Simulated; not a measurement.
# O4Na2Mn2, a composed functional +U: a self-consistent calculation at fixed positions

Program: an electronic-structure code (development build), plane waves with its own PAW datasets. The cell is strained, with displaced atoms. It was generated, and needn't be a real material.

## Input

Lengths are in Å, energies in eV and positions fractional. Keys for the starting density, mixing and convergence are left out.

```yaml
crystal:
  lattice:
    - [2.916632, -0.003144, -0.01562]
    - [-0.006971, 6.133705, 0.044086]
    - [-0.026143, 0.033284, 4.785134]
  symmetry: { detect: false, time_reversal: true }
  atoms:
    - { symbol: O, position: [0.228519, 0.169031, 0.73244] }
    - { symbol: O, position: [0.761261, 0.824375, 0.257367] }
    - { symbol: Na, position: [0.234439, 0.127183, 0.251072] }
    - { symbol: Na, position: [0.731894, 0.874001, 0.75089] }
    - { symbol: O, position: [0.22896, 0.573199, 0.767585] }
    - { symbol: O, position: [0.755396, 0.414414, 0.259158] }
    - { symbol: Mn, position: [0.241134, 0.628787, 0.235565], spin: 4.5 }
    - { symbol: Mn, position: [0.744949, 0.362344, 0.764325], spin: 4.5 }
kpoints:
  mp_grid: { grid: [6, 3, 4], shift: [0.5, 0.0, 0.5] }
magnetization:
  spin_polarized: true
scf:
  occupations: { method: fermi_dirac }
  lower_state_search: standard
hamiltonian:
  pseudopotentials: { kind: paw }
  xc:
    exchange: { pbe: { weight: 1.0, kappa: 1.179, mu: 0.2377 } }
    correlation: { lda: 1.0 }
  hubbard:
    projectors: all-electron-ortho-atomic
    sites: [{ species: Mn, l: d, u_eff: 3.98 }]
basis:
  ecutwfc: 420
```

## Result

- Free energy: -13186.6445 eV per cell, -1648.3306 eV per atom (its zero depends on the PAW datasets)
- Energy extrapolated to zero smearing: -13186.6444 eV per cell
- Valence electrons: 72
- k-points at the start of the run: 36
- Spin: collinear
- Total spin moment of the cell: about 0.0 μB

Electrons near each atom are the smooth valence density's integral over a sphere (radii in Å: O 0.95, Na 1.40, Mn 1.40). The spheres may overlap, only waves up to 11 Å⁻¹ are summed, and the values aren't ionic charges. The spin moments are the program's own, from other spheres that don't overlap.

| Atom | Electrons | Spin moment, μB |
|---|---|---|
| O 1 | 5.82 | 0.00 |
| O 2 | 5.81 | 0.00 |
| Na 3 | 8.56 | 0.00 |
| Na 4 | 8.53 | 0.00 |
| O 5 | 5.78 | 0.10 |
| O 6 | 5.78 | -0.10 |
| Mn 7 | 15.04 | 3.25 |
| Mn 8 | 15.08 | -3.25 |

Long-wave Fourier components of the smooth valence density, as the integral over the cell of the density times exp(-iG·r), in electrons:

| h k l | d, Å | Re | Im |
|---|---|---|---|
| 0 1 0 | 6.133 | -11.1 | -0.82 |
| 0 0 1 | 4.785 | 1.66 | -0.06 |
| 0 1 1 | 3.799 | 8.75 | 1.24 |
| 0 1 -1 | 3.747 | -12.7 | 0.20 |
| 0 2 0 | 3.067 | -2.62 | 0.06 |
| 1 0 0 | 2.917 | 1.84 | 0.07 |
| 1 -1 0 | 2.636 | -2.10 | 0.79 |
| 1 1 0 | 2.632 | 1.23 | 0.00 |
| 0 2 1 | 2.599 | -17.0 | -0.39 |
| 0 2 -1 | 2.565 | 17.6 | -0.15 |
| 1 0 -1 | 2.502 | 14.5 | 1.11 |
| 1 0 1 | 2.478 | -14.5 | -1.79 |
| 0 0 2 | 2.392 | -44.3 | 0.93 |
| 1 -1 -1 | 2.324 | -1.54 | 1.41 |

This state isn't known to be the ground state.
